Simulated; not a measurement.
# Na2SC2, a composed functional: a self-consistent calculation at fixed positions

Program: an electronic-structure code (development build), plane waves with its own PAW datasets. The cell is a known structure type with other elements put in, at an estimated volume. It was generated, and needn't be a real material.

## Input

Lengths are in Å, energies in eV and positions fractional. Keys for the starting density, mixing and convergence are left out.

```yaml
crystal:
  lattice:
    - [-2.78267, 2.78267, 2.783286]
    - [2.78267, -2.78267, 2.783286]
    - [2.78267, 2.78267, -2.783286]
  atoms:
    - { symbol: Na, position: [0.75, 0.25, 0.5] }
    - { symbol: Na, position: [0.25, 0.75, 0.5] }
    - { symbol: S, position: [0.5, 0.5, 0.0] }
    - { symbol: C, position: [0.89724, 0.89724, 0.0] }
    - { symbol: C, position: [0.10276, 0.10276, 0.0] }
kpoints:
  mp_grid: { grid: [5, 5, 5], shift: [0.0, 0.0, 0.0] }
magnetization:
  spin_polarized: false
scf:
  occupations: { method: fermi_dirac }
  lower_state_search: "off"
hamiltonian:
  pseudopotentials: { kind: paw }
  xc: { exchange: r2scan, correlation: pbe }
basis:
  ecutwfc: 500
```

## Result

- Free energy: -4384.9173 eV per cell, -876.9835 eV per atom (its zero depends on the PAW datasets)
- Energy extrapolated to zero smearing: -4384.9173 eV per cell
- Valence electrons: 32
- k-points at the start of the run: 18
- Spin: not polarised

Electrons near each atom are the smooth valence density's integral over a sphere (radii in Å: Na 1.40, S 1.32, C 1.06). The spheres may overlap, only waves up to 11 Å⁻¹ are summed, and the values aren't ionic charges.

| Atom | Electrons |
|---|---|
| Na 1 | 8.17 |
| Na 2 | 8.17 |
| S 3 | 5.21 |
| C 4 | 4.49 |
| C 5 | 4.49 |

Long-wave Fourier components of the smooth valence density, as its integral over the cell times exp(-iG·r), in electrons:

| h k l | d, Å | Re | Im |
|---|---|---|---|
| 0 1 0 | 3.936 | 1.00 | 0.00 |
| 0 1 -1 | 3.936 | 1.00 | 0.00 |
| 1 0 0 | 3.936 | 1.00 | 0.00 |
| 1 0 -1 | 3.936 | 1.00 | 0.00 |
| 0 0 1 | 3.935 | -4.79 | 0.00 |
| 1 -1 0 | 3.935 | -4.79 | 0.00 |
| 1 1 -1 | 2.783 | -9.09 | 0.00 |
| 1 -1 1 | 2.783 | 19.2 | 0.00 |
| 1 -1 -1 | 2.783 | 19.2 | 0.00 |
| 0 2 -1 | 2.272 | 14.1 | 0.00 |
| 1 1 0 | 2.272 | 14.1 | 0.00 |
| 1 1 -2 | 2.272 | 14.1 | 0.00 |
| 2 0 -1 | 2.272 | 14.1 | 0.00 |
| 2 -1 0 | 2.272 | 1.39 | 0.00 |

This state isn't known to be the ground state.
